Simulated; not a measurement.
# Zr2Pd, r2SCAN: a self-consistent calculation at fixed positions

Program: an electronic-structure code (development build), plane waves with its own PAW datasets. The cell is strained, with displaced atoms. It was generated, and needn't be a real material.

## Input

Lengths are in Å, energies in eV and positions fractional. Keys for the starting density, mixing and convergence are left out.

```yaml
crystal:
  lattice:
    - [-0.034339, 3.283355, 0.032722]
    - [3.227438, -0.034339, 0.007956]
    - [1.583454, 1.570648, -5.394354]
  atoms:
    - { symbol: Zr, position: [0.379772, 0.357712, 0.31857] }
    - { symbol: Zr, position: [0.643911, 0.665436, 0.705642] }
    - { symbol: Pd, position: [0.993229, 0.998392, 0.004398] }
kpoints:
  mp_grid: { grid: [6, 6, 4], shift: [0.0, 0.5, 0.0] }
magnetization:
  spin_polarized: false
scf:
  occupations: { method: fermi_dirac }
  lower_state_search: "off"
hamiltonian:
  pseudopotentials: { kind: paw }
  xc: r2scan
basis:
  ecutwfc: 500
```

## Result

- Free energy: -15377.1493 eV per cell, -5125.7164 eV per atom (its zero depends on the PAW datasets)
- Energy extrapolated to zero smearing: -15377.1133 eV per cell
- Valence electrons: 42
- k-points at the start of the run: 72
- Spin: not polarised

Electrons near each atom are the smooth valence density's integral over a sphere (radii in Å: Zr 1.40, Pd 1.40). The spheres may overlap, only waves up to 11 Å⁻¹ are summed, and the values aren't ionic charges.

| Atom | Electrons |
|---|---|
| Zr 1 | 10.08 |
| Zr 2 | 10.10 |
| Pd 3 | 17.53 |

Long-wave Fourier components of the smooth valence density, as the integral over the cell of the density times exp(-iG·r), in electrons:

| h k l | d, Å | Re | Im |
|---|---|---|---|
| 0 0 1 | 5.414 | 9.02 | 0.07 |
| 1 0 0 | 3.159 | 3.74 | 1.16 |
| 1 0 1 | 3.124 | 6.49 | 1.03 |
| 0 1 0 | 3.097 | 5.07 | 0.63 |
| 0 1 1 | 3.088 | 5.04 | 0.83 |
| 0 0 2 | 2.707 | 2.97 | 0.60 |
| 1 0 -1 | 2.453 | 17.9 | 0.70 |
| 0 1 -1 | 2.412 | 17.9 | 0.39 |
| 1 0 2 | 2.405 | 17.8 | -2.05 |
| 0 1 2 | 2.399 | 17.5 | -2.28 |
| 1 -1 0 | 2.326 | 17.2 | 0.28 |
| 1 1 1 | 2.277 | 16.5 | -1.52 |
| 1 -1 -1 | 2.145 | 6.62 | 0.38 |
| 1 -1 1 | 2.129 | 4.78 | 0.29 |

This state isn't known to be the ground state.
